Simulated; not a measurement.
# Se8Cu4Hg2Ge2, r2SCAN: a self-consistent calculation at fixed positions

Program: an electronic-structure code (development build), plane waves with its own PAW datasets. The cell is a known structure type with other elements put in, then strained and with its atoms displaced. It was generated, and needn't be a real material.

## Input

Lengths are in Å, energies in eV and positions fractional. Keys for the starting density, mixing and convergence are left out.

```yaml
crystal:
  lattice:
    - [7.902582, -0.018266, 0.057835]
    - [-0.015566, 6.669748, -0.055442]
    - [0.047361, -0.053276, 6.541502]
  atoms:
    - { symbol: Se, position: [0.216356, 0.334371, 0.356805] }
    - { symbol: Se, position: [0.268638, 0.646842, 0.857203] }
    - { symbol: Se, position: [0.778348, 0.35048, 0.358057] }
    - { symbol: Se, position: [0.722812, 0.663375, 0.863803] }
    - { symbol: Se, position: [0.998524, 0.194826, 0.835006] }
    - { symbol: Se, position: [0.493025, 0.799013, 0.332515] }
    - { symbol: Cu, position: [0.248297, 0.321846, 0.002792] }
    - { symbol: Cu, position: [0.244789, 0.674538, 0.488277] }
    - { symbol: Cu, position: [0.748394, 0.319599, 0.999003] }
    - { symbol: Cu, position: [0.750692, 0.682716, 0.506419] }
    - { symbol: Se, position: [0.01054, 0.843121, 0.38619] }
    - { symbol: Se, position: [0.494499, 0.144662, 0.900518] }
    - { symbol: Hg, position: [0.99714, 0.850566, 0.996225] }
    - { symbol: Hg, position: [0.506496, 0.158034, 0.504957] }
    - { symbol: Ge, position: [0.009665, 0.185155, 0.491702] }
    - { symbol: Ge, position: [0.501178, 0.811866, 0.991886] }
kpoints:
  mp_grid: { grid: [3, 3, 3], shift: [0.5, 0.0, 0.0] }
magnetization:
  spin_polarized: false
scf:
  occupations: { method: cold, width: 0.288 }
  lower_state_search: "off"
hamiltonian:
  pseudopotentials: { kind: paw }
  xc: r2scan
basis:
  ecutwfc: 500
```

## Result

- Free energy: -106614.4666 eV per cell, -6663.4042 eV per atom (its zero depends on the PAW datasets)
- Energy extrapolated to zero smearing: -106614.4666 eV per cell
- Valence electrons: 272
- k-points at the start of the run: 14
- Spin: not polarised

Electrons near each atom are the smooth valence density's integral over a sphere (radii in Å: Se 1.40, Cu 1.40, Hg 1.40, Ge 1.40). The spheres may overlap, only waves up to 11 Å⁻¹ are summed, and the values aren't ionic charges.

| Atom | Electrons |
|---|---|
| Se 1 | 15.44 |
| Se 2 | 15.21 |
| Se 3 | 15.21 |
| Se 4 | 15.34 |
| Se 5 | 15.33 |
| Se 6 | 15.31 |
| Cu 7 | 18.73 |
| Cu 8 | 18.74 |
| Cu 9 | 18.63 |
| Cu 10 | 18.61 |
| Se 11 | 15.25 |
| Se 12 | 15.25 |
| Hg 13 | 18.66 |
| Hg 14 | 18.58 |
| Ge 15 | 13.56 |
| Ge 16 | 13.54 |

Long-wave Fourier components of the smooth valence density, as its integral over the cell times exp(-iG·r), in electrons:

| h k l | d, Å | Re | Im |
|---|---|---|---|
| 1 0 0 | 7.902 | 2.16 | -1.65 |
| 0 1 0 | 6.669 | -6.58 | 0.06 |
| 0 0 1 | 6.540 | 1.49 | -1.35 |
| 1 -1 0 | 5.108 | 0.57 | 5.84 |
| 1 1 0 | 5.085 | -1.42 | -5.02 |
| 1 0 1 | 5.075 | -7.55 | -0.58 |
| 1 0 -1 | 5.003 | -1.70 | 3.11 |
| 0 1 -1 | 4.708 | 1.27 | -15.5 |
| 0 1 1 | 4.632 | 1.92 | -13.3 |
| 1 -1 1 | 4.069 | 4.99 | 4.61 |
| 1 1 -1 | 4.021 | 5.22 | 1.50 |
| 1 1 1 | 4.008 | 1.26 | -0.23 |
| 1 -1 -1 | 3.983 | 6.01 | -1.61 |
| 2 0 0 | 3.951 | -10.3 | -5.30 |

This state isn't known to be the ground state.
